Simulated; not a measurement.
# CoB, PBE: a self-consistent calculation at fixed positions

Program: an electronic-structure code (development build), plane waves with its own PAW datasets. The cell is a known structure type with other elements put in, at an estimated volume. It was generated, and needn't be a real material.

## Input

Lengths are in Å, energies in eV and positions fractional. Keys for the starting density, mixing and convergence are left out.

```yaml
crystal:
  lattice:
    - [2.605834, 0.0, 0.0]
    - [0.0, 2.605834, 0.0]
    - [0.0, 0.0, 2.605834]
  atoms:
    - { symbol: Co, position: [0.0, 0.0, 0.0] }
    - { symbol: B, position: [0.5, 0.5, 0.5] }
kpoints:
  mp_grid: { grid: [7, 7, 7], shift: [0.5, 0.5, 0.5] }
magnetization:
  spin_polarized: false
scf:
  occupations: { method: methfessel_paxton, width: 0.1163 }
  lower_state_search: "off"
hamiltonian:
  pseudopotentials: { kind: paw }
  xc: pbe
basis:
  ecutwfc: 420
```

## Result

- Free energy: -5282.0051 eV per cell, -2641.0026 eV per atom (its zero depends on the PAW datasets)
- Energy extrapolated to zero smearing: -5282.0047 eV per cell
- Valence electrons: 20
- k-points at the start of the run: 20
- Spin: not polarised

Electrons near each atom are the smooth valence density's integral over a sphere (radii in Å: Co 1.39, B 1.15). The spheres may overlap, only waves up to 11 Å⁻¹ are summed, and the values aren't ionic charges.

| Atom | Electrons |
|---|---|
| Co 1 | 17.21 |
| B 2 | 2.64 |

Long-wave Fourier components of the smooth valence density, as the integral over the cell of the density times exp(-iG·r), in electrons:

| h k l | d, Å | Re | Im |
|---|---|---|---|
| 0 0 1 | 2.606 | 10.6 | 0.00 |
| 0 1 0 | 2.606 | 10.6 | 0.00 |
| 1 0 0 | 2.606 | 10.6 | 0.00 |
| 0 1 1 | 1.843 | 9.11 | 0.00 |
| 0 1 -1 | 1.843 | 9.11 | 0.00 |
| 1 0 1 | 1.843 | 9.11 | 0.00 |
| 1 0 -1 | 1.843 | 9.11 | 0.00 |
| 1 1 0 | 1.843 | 9.11 | 0.00 |
| 1 -1 0 | 1.843 | 9.11 | 0.00 |
| 1 1 1 | 1.504 | 7.08 | 0.00 |
| 1 1 -1 | 1.504 | 7.08 | 0.00 |
| 1 -1 1 | 1.504 | 7.08 | 0.00 |
| 1 -1 -1 | 1.504 | 7.08 | 0.00 |
| 0 0 2 | 1.303 | 5.75 | 0.00 |

This state isn't known to be the ground state. Spin polarisation was switched off, and a magnetic state may lie much lower.
